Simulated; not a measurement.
# Br8Cd2Sr2, PBE with spin-orbit coupling: a self-consistent calculation at fixed positions

Program: an electronic-structure code (development build), plane waves with its own PAW datasets. The cell is a known structure type with other elements put in, then strained and with its atoms displaced. It was generated, and needn't be a real material.

## Input

Lengths are in Å, energies in eV and positions fractional. Keys for the starting density, mixing and convergence are left out.

```yaml
crystal:
  lattice:
    - [-0.060162, 6.91446, -0.097782]
    - [7.008345, -0.060162, 0.117062]
    - [3.348854, 3.53176, -7.230969]
  atoms:
    - { symbol: Br, position: [0.221062, 0.329244, 0.835728] }
    - { symbol: Br, position: [0.085796, 0.202363, 0.325124] }
    - { symbol: Br, position: [0.927222, 0.836829, 0.828382] }
    - { symbol: Br, position: [0.594454, 0.477168, 0.332641] }
    - { symbol: Br, position: [0.528249, 0.934513, 0.654085] }
    - { symbol: Br, position: [0.665544, 0.043713, 0.186724] }
    - { symbol: Br, position: [0.831369, 0.423366, 0.660082] }
    - { symbol: Br, position: [0.14992, 0.762158, 0.164473] }
    - { symbol: Cd, position: [0.985378, 0.012253, 0.007564] }
    - { symbol: Cd, position: [0.756527, 0.262957, 0.495848] }
    - { symbol: Sr, position: [0.503311, 0.490594, 0.990834] }
    - { symbol: Sr, position: [0.252607, 0.749591, 0.496942] }
kpoints:
  mp_grid: { grid: [3, 3, 3], shift: [0.0, 0.5, 0.5] }
magnetization:
  noncollinear: true
  spin_orbit: true
scf:
  occupations: { method: fermi_dirac }
hamiltonian:
  pseudopotentials: { kind: paw_fr }
  xc: pbe
basis:
  ecutwfc: 420
```

## Result

- Free energy: -45885.4926 eV per cell, -3823.7910 eV per atom (its zero depends on the PAW datasets)
- Energy extrapolated to zero smearing: -45885.4926 eV per cell
- Valence electrons: 116
- k-points at the start of the run: 14
- Spin: spinor wavefunctions, with every site's spin moment under 0.01 μB

Electrons near each atom are the smooth valence density's integral over a sphere (radii in Å: Br 1.40, Cd 1.40, Sr 1.40). The spheres may overlap, only waves up to 11 Å⁻¹ are summed, and the values aren't ionic charges.

| Atom | Electrons |
|---|---|
| Br 1 | 6.29 |
| Br 2 | 6.29 |
| Br 3 | 6.20 |
| Br 4 | 6.27 |
| Br 5 | 6.26 |
| Br 6 | 6.41 |
| Br 7 | 6.29 |
| Br 8 | 6.21 |
| Cd 9 | 19.34 |
| Cd 10 | 19.37 |
| Sr 11 | 7.94 |
| Sr 12 | 7.96 |

Long-wave Fourier components of the smooth valence density, as its integral over the cell times exp(-iG·r), in electrons:

| h k l | d, Å | Re | Im |
|---|---|---|---|
| 0 0 1 | 7.235 | -1.06 | -1.84 |
| 0 1 0 | 6.390 | 11.0 | -14.5 |
| 1 0 1 | 6.306 | 13.5 | -12.6 |
| 0 1 1 | 6.223 | 13.5 | 10.3 |
| 1 0 0 | 6.170 | 14.6 | 15.3 |
| 1 -1 0 | 4.961 | -0.48 | 2.43 |
| 1 1 1 | 4.880 | 0.58 | 1.48 |
| 1 -1 1 | 4.178 | 45.7 | 3.03 |
| 1 1 0 | 4.052 | 40.7 | -0.82 |
| 1 1 2 | 4.039 | 44.6 | -1.85 |
| 0 1 -1 | 4.037 | 15.7 | 14.2 |
| 1 -1 -1 | 4.010 | 44.1 | 2.45 |
| 1 0 2 | 4.009 | 13.2 | 12.4 |
| 0 1 2 | 3.912 | 13.8 | -17.7 |

This state isn't known to be the ground state.
